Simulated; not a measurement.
# K4Ti2, r2SCAN with spin-orbit coupling: a self-consistent calculation at fixed positions

Program: an electronic-structure code (development build), plane waves with its own PAW datasets. The cell is a known structure type with other elements put in, at an estimated volume. It was generated, and needn't be a real material.

## Input

Lengths are in Å, energies in eV and positions fractional. Keys for the starting density, mixing and convergence are left out.

```yaml
crystal:
  lattice:
    - [3.290744, 5.693985, 0.0]
    - [3.290744, -5.693985, 0.0]
    - [0.0, 0.0, -6.940479]
  atoms:
    - { symbol: K, position: [0.6667, 0.3333, 0.75] }
    - { symbol: K, position: [0.3333, 0.6667, 0.25] }
    - { symbol: Ti, position: [0.3333, 0.6667, 0.75], spin: 1, spin_axis: [0.0, 0.0, -1.0] }
    - { symbol: Ti, position: [0.6667, 0.3333, 0.25], spin: -1, spin_axis: [0.0, 0.0, -1.0] }
    - { symbol: K, position: [0.0, 0.0, 0.0] }
    - { symbol: K, position: [0.0, 0.0, 0.5] }
kpoints:
  mp_grid: { grid: [3, 3, 3], shift: [0.0, 0.0, 0.0] }
magnetization:
  noncollinear: true
  spin_orbit: true
scf:
  occupations: { method: gaussian, width: 0.038 }
hamiltonian:
  pseudopotentials: { kind: paw_fr }
  xc: r2scan
basis:
  ecutwfc: 500
```

## Result

- Free energy: -11169.0497 eV per cell, -1861.5083 eV per atom (its zero depends on the PAW datasets)
- Energy extrapolated to zero smearing: -11169.0481 eV per cell
- Valence electrons: 60
- k-points at the start of the run: 12
- Spin: spinor wavefunctions
- Total spin moment of the cell: about (0.0, 0.0, 0.0) μB

Electrons near each atom are the smooth valence density's integral over a sphere (radii in Å: K 1.40, Ti 1.40). The spheres may overlap, only waves up to 11 Å⁻¹ are summed, and the values aren't ionic charges. The spin moments are the program's own, under a smooth weight round each atom that overlaps its neighbours', so an atom can show some of a neighbour's spin and they needn't add up to the total.

| Atom | Electrons | Spin moment (x, y, z), μB |
|---|---|---|
| K 1 | 7.85 | 0.00, 0.00, 0.01 |
| K 2 | 7.85 | 0.00, 0.00, -0.01 |
| Ti 3 | 10.51 | 0.00, 0.00, -1.88 |
| Ti 4 | 10.51 | 0.00, 0.00, 1.88 |
| K 5 | 7.83 | 0.00, 0.00, 0.00 |
| K 6 | 7.83 | 0.00, 0.00, 0.00 |

Long-wave Fourier components of the smooth valence density, as its integral over the cell times exp(-iG·r), in electrons:

| h k l | d, Å | Re | Im |
|---|---|---|---|
| 0 1 0 | 5.698 | -2.97 | 0.00 |
| 1 0 0 | 5.698 | -2.97 | 0.00 |
| 1 -1 0 | 5.694 | -2.99 | 0.00 |
| 0 1 1 | 4.404 | -4.68 | 0.00 |
| 0 1 -1 | 4.404 | 4.68 | 0.00 |
| 1 0 1 | 4.404 | 4.68 | 0.00 |
| 1 0 -1 | 4.404 | -4.68 | 0.00 |
| 1 -1 1 | 4.402 | -4.65 | 0.00 |
| 1 -1 -1 | 4.402 | 4.65 | 0.00 |
| 0 0 2 | 3.470 | -15.9 | 0.00 |
| 1 1 0 | 3.291 | 37.0 | 0.00 |
| 1 -2 0 | 3.288 | 37.1 | 0.00 |
| 2 -1 0 | 3.288 | 37.1 | 0.00 |
| 0 1 2 | 2.964 | 22.2 | 0.00 |

A later search on this cell and these settings reached a state 1.2 meV per atom lower, so the state above isn't the ground state.
